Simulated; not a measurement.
# Ti2Ge2Nd2, r2SCAN: a self-consistent calculation at fixed positions

Program: an electronic-structure code (development build), plane waves with its own PAW datasets. The cell matches entry 1526896 of the Crystallography Open Database, at 1.024 times its volume per atom.

## Input

Lengths are in Å, energies in eV and positions fractional. Keys for the starting density, mixing and convergence are left out.

```yaml
crystal:
  lattice:
    - [4.142426, 0.0, 0.0]
    - [0.0, 4.142426, 0.0]
    - [0.0, 0.0, 7.897822]
  atoms:
    - { symbol: Ti, position: [0.75, 0.25, 0.0] }
    - { symbol: Ti, position: [0.25, 0.75, 0.0] }
    - { symbol: Ge, position: [0.25, 0.25, 0.225] }
    - { symbol: Ge, position: [0.75, 0.75, 0.775] }
    - { symbol: Nd, position: [0.25, 0.25, 0.652] }
    - { symbol: Nd, position: [0.75, 0.75, 0.348] }
kpoints:
  mp_grid: { grid: [4, 4, 3], shift: [0.0, 0.0, 0.0] }
magnetization:
  spin_polarized: false
scf:
  occupations: { method: methfessel_paxton, width: 0.0114 }
hamiltonian:
  pseudopotentials: { kind: paw }
  xc: r2scan
basis:
  ecutwfc: 500
```

## Result

- Free energy: -28302.9750 eV per cell, -4717.1625 eV per atom (its zero depends on the PAW datasets)
- Energy extrapolated to zero smearing: -28302.9750 eV per cell
- Valence electrons: 80
- k-points at the start of the run: 26 (the crystal's symmetry wasn't imposed)
- Spin: not polarised

Electrons near each atom are the smooth valence density's integral over a sphere (radii in Å: Ti 1.40, Ge 1.40, Nd 1.40). The spheres may overlap, only waves up to 11 Å⁻¹ are summed, and the values aren't ionic charges.

| Atom | Electrons |
|---|---|
| Ti 1 | 10.85 |
| Ti 2 | 10.85 |
| Ge 3 | 13.16 |
| Ge 4 | 13.16 |
| Nd 5 | 11.53 |
| Nd 6 | 11.53 |

Long-wave Fourier components of the smooth valence density, as its integral over the cell times exp(-iG·r), in electrons:

| h k l | d, Å | Re | Im |
|---|---|---|---|
| 0 0 1 | 7.898 | 12.0 | 0.00 |
| 0 0 2 | 3.949 | -9.64 | 0.00 |
| 0 1 1 | 3.668 | -8.05 | 0.00 |
| 0 1 -1 | 3.668 | 8.05 | 0.00 |
| 1 0 1 | 3.668 | -8.08 | 0.00 |
| 1 0 -1 | 3.668 | 8.08 | 0.00 |
| 1 1 0 | 2.929 | -17.7 | 0.00 |
| 1 -1 0 | 2.929 | 17.7 | 0.00 |
| 0 1 2 | 2.858 | -17.2 | 0.00 |
| 0 1 -2 | 2.858 | 17.2 | 0.00 |
| 1 0 2 | 2.858 | -17.2 | 0.00 |
| 1 0 -2 | 2.858 | 17.2 | 0.00 |
| 1 1 1 | 2.746 | 17.2 | 0.00 |
| 1 1 -1 | 2.746 | 17.2 | 0.00 |

This state isn't known to be the ground state.
